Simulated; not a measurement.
# Se8Re4, a composed functional: a self-consistent calculation at fixed positions

Program: an electronic-structure code (development build), plane waves with its own PAW datasets. The cell matches entry 1539529 of the Crystallography Open Database, at 0.972 times its volume per atom.

## Input

Lengths are in Å, energies in eV and positions fractional. Keys for the starting density, mixing and convergence are left out.

```yaml
crystal:
  lattice:
    - [6.663863, 0.0, 0.0]
    - [-1.686065, 6.32337, 0.0]
    - [-0.211401, -3.388811, 5.725215]
  atoms:
    - { symbol: Se, position: [0.7089, 0.4893, 0.1221] }
    - { symbol: Se, position: [0.2911, 0.5107, 0.8779] }
    - { symbol: Se, position: [0.2228, 0.4875, 0.36] }
    - { symbol: Se, position: [0.7772, 0.5125, 0.64] }
    - { symbol: Re, position: [0.4937, 0.3038, 0.302] }
    - { symbol: Re, position: [0.5063, 0.6962, 0.698] }
    - { symbol: Se, position: [0.222, 0.983, 0.362] }
    - { symbol: Se, position: [0.778, 0.017, 0.638] }
    - { symbol: Re, position: [0.4943, 0.7474, 0.3027] }
    - { symbol: Re, position: [0.5057, 0.2526, 0.6973] }
    - { symbol: Se, position: [0.7089, 0.9893, 0.1221] }
    - { symbol: Se, position: [0.2911, 0.0107, 0.8779] }
kpoints:
  mp_grid: { grid: [3, 4, 3], shift: [0.5, 0.5, 0.5] }
magnetization:
  spin_polarized: false
scf:
  occupations: { method: fermi_dirac }
  lower_state_search: "off"
hamiltonian:
  pseudopotentials: { kind: paw }
  xc: { exchange: rpw86, correlation: pbe }
basis:
  ecutwfc: 420
```

## Result

- Free energy: -87792.3317 eV per cell, -7316.0276 eV per atom (its zero depends on the PAW datasets)
- Energy extrapolated to zero smearing: -87792.3266 eV per cell
- Valence electrons: 188
- k-points at the start of the run: 18
- Spin: not polarised

Electrons near each atom are the smooth valence density's integral over a sphere (radii in Å: Se 1.40, Re 1.40). The spheres may overlap, only waves up to 11 Å⁻¹ are summed, and the values aren't ionic charges.

| Atom | Electrons |
|---|---|
| Se 1 | 15.42 |
| Se 2 | 15.42 |
| Se 3 | 15.52 |
| Se 4 | 15.52 |
| Re 5 | 14.07 |
| Re 6 | 14.07 |
| Se 7 | 15.19 |
| Se 8 | 15.19 |
| Re 9 | 13.99 |
| Re 10 | 13.99 |
| Se 11 | 15.16 |
| Se 12 | 15.16 |

Long-wave Fourier components of the smooth valence density, as its integral over the cell times exp(-iG·r), in electrons:

| h k l | d, Å | Re | Im |
|---|---|---|---|
| 1 0 0 | 6.328 | -56.3 | 0.00 |
| 0 0 1 | 5.725 | -11.7 | 0.00 |
| 0 1 -1 | 5.627 | 0.73 | 0.00 |
| 0 1 0 | 5.442 | -8.56 | 0.00 |
| 1 -1 0 | 4.962 | 7.68 | 0.00 |
| 1 0 -1 | 4.700 | 5.09 | 0.00 |
| 1 -1 1 | 4.534 | -0.51 | 0.00 |
| 1 1 -1 | 3.938 | -2.48 | 0.00 |
| 1 0 1 | 3.902 | -6.83 | 0.00 |
| 1 1 0 | 3.607 | 7.58 | 0.00 |
| 0 1 -2 | 3.326 | 6.99 | 0.00 |
| 1 -1 -1 | 3.268 | -3.09 | 0.00 |
| 0 1 1 | 3.211 | 3.32 | 0.00 |
| 2 -1 0 | 3.204 | -6.33 | 0.00 |

This state isn't known to be the ground state.
